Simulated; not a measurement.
# Fe4C4O12, PBE +U: a self-consistent calculation at fixed positions

Program: an electronic-structure code (development build), plane waves with its own PAW datasets. The cell matches entry 9014204 of the Crystallography Open Database, at 1.042 times its volume per atom.

## Input

Lengths are in Å, energies in eV and positions fractional. Keys for the starting density, mixing and convergence are left out.

```yaml
crystal:
  lattice:
    - [2.20907993, -1.27540657, 8.52948166]
    - [-2.20907993, 1.27541671, 4.26474083]
    - [2.20907993, 3.82623999, 0.0]
  atoms:
    - { symbol: Fe, position: [0.0, 0.0, 0.0] }
    - { symbol: Fe, position: [0.5, 0.0, 0.5] }
    - { symbol: Fe, position: [0.0, 0.5, 0.5] }
    - { symbol: Fe, position: [0.5, 0.5, 0.0] }
    - { symbol: C, position: [0.25, 0.25, 0.0] }
    - { symbol: C, position: [0.75, 0.25, 0.5] }
    - { symbol: C, position: [0.25, 0.75, 0.5] }
    - { symbol: C, position: [0.75, 0.75, 0.0] }
    - { symbol: O, position: [0.39505, 0.9599, 0.14505] }
    - { symbol: O, position: [0.89505, 0.9599, 0.64505] }
    - { symbol: O, position: [0.10495, 0.5401, 0.14505] }
    - { symbol: O, position: [0.60495, 0.5401, 0.64505] }
    - { symbol: O, position: [0.25, 0.25, 0.7099] }
    - { symbol: O, position: [0.75, 0.25, 0.2099] }
    - { symbol: O, position: [0.10495, 0.0401, 0.35495] }
    - { symbol: O, position: [0.60495, 0.0401, 0.85495] }
    - { symbol: O, position: [0.39505, 0.4599, 0.35495] }
    - { symbol: O, position: [0.89505, 0.4599, 0.85495] }
    - { symbol: O, position: [0.25, 0.75, 0.7901] }
    - { symbol: O, position: [0.75, 0.75, 0.2901] }
kpoints:
  mp_grid: { grid: [3, 5, 4], shift: [0.5, 0.5, 0.5] }
magnetization:
  spin_polarized: true
scf:
  occupations: { method: fermi_dirac }
hamiltonian:
  pseudopotentials: { kind: paw }
  xc: pbe
  hubbard:
    projectors: all-electron-ortho-atomic
    sites: [{ species: Fe, l: d, u: 2.87, j: 0.73 }]
basis:
  ecutwfc: 420
```

## Result

- Free energy: -25720.1201 eV per cell, -1286.0060 eV per atom (its zero depends on the PAW datasets)
- Energy extrapolated to zero smearing: -25720.1200 eV per cell
- Valence electrons: 152
- k-points at the start of the run: 30 (the crystal's symmetry wasn't imposed)
- Spin: collinear, with every site's spin moment under 0.01 μB

Electrons near each atom are the smooth valence density's integral over a sphere (radii in Å: Fe 1.40, C 1.06, O 0.95). The spheres may overlap, only waves up to 11 Å⁻¹ are summed, and the values aren't ionic charges.

| Atom | Electrons |
|---|---|
| Fe 1 | 17.14 |
| Fe 2 | 17.14 |
| Fe 3 | 17.14 |
| Fe 4 | 17.14 |
| C 5 | 6.05 |
| C 6 | 6.05 |
| C 7 | 6.05 |
| C 8 | 6.05 |
| O 9 | 6.10 |
| O 10 | 6.10 |
| O 11 | 6.10 |
| O 12 | 6.10 |
| O 13 | 6.10 |
| O 14 | 6.10 |
| O 15 | 6.10 |
| O 16 | 6.10 |
| O 17 | 6.10 |
| O 18 | 6.10 |
| O 19 | 6.10 |
| O 20 | 6.10 |

Long-wave Fourier components of the smooth valence density, as its integral over the cell times exp(-iG·r), in electrons:

| h k l | d, Å | Re | Im |
|---|---|---|---|
| 1 1 1 | 3.284 | 29.6 | 0.00 |
| 1 1 -1 | 3.284 | 29.6 | 0.00 |
| 2 0 0 | 3.284 | 29.6 | 0.00 |
| 2 2 0 | 2.454 | 54.1 | 0.00 |
| 3 1 1 | 2.454 | 54.2 | 0.00 |
| 3 1 -1 | 2.454 | 54.2 | 0.00 |
| 0 0 2 | 2.209 | 23.4 | 0.00 |
| 1 -1 -1 | 2.209 | 23.4 | 0.00 |
| 1 -1 1 | 2.209 | 23.4 | 0.00 |
| 4 2 0 | 2.132 | -8.70 | 0.00 |
| 3 2 1 | 2.127 | -0.06 | 0.00 |
| 3 2 -1 | 2.127 | 0.06 | 0.00 |
| 1 2 1 | 1.962 | -28.7 | 0.00 |
| 2 1 2 | 1.962 | 28.7 | 0.00 |

This state isn't known to be the ground state.
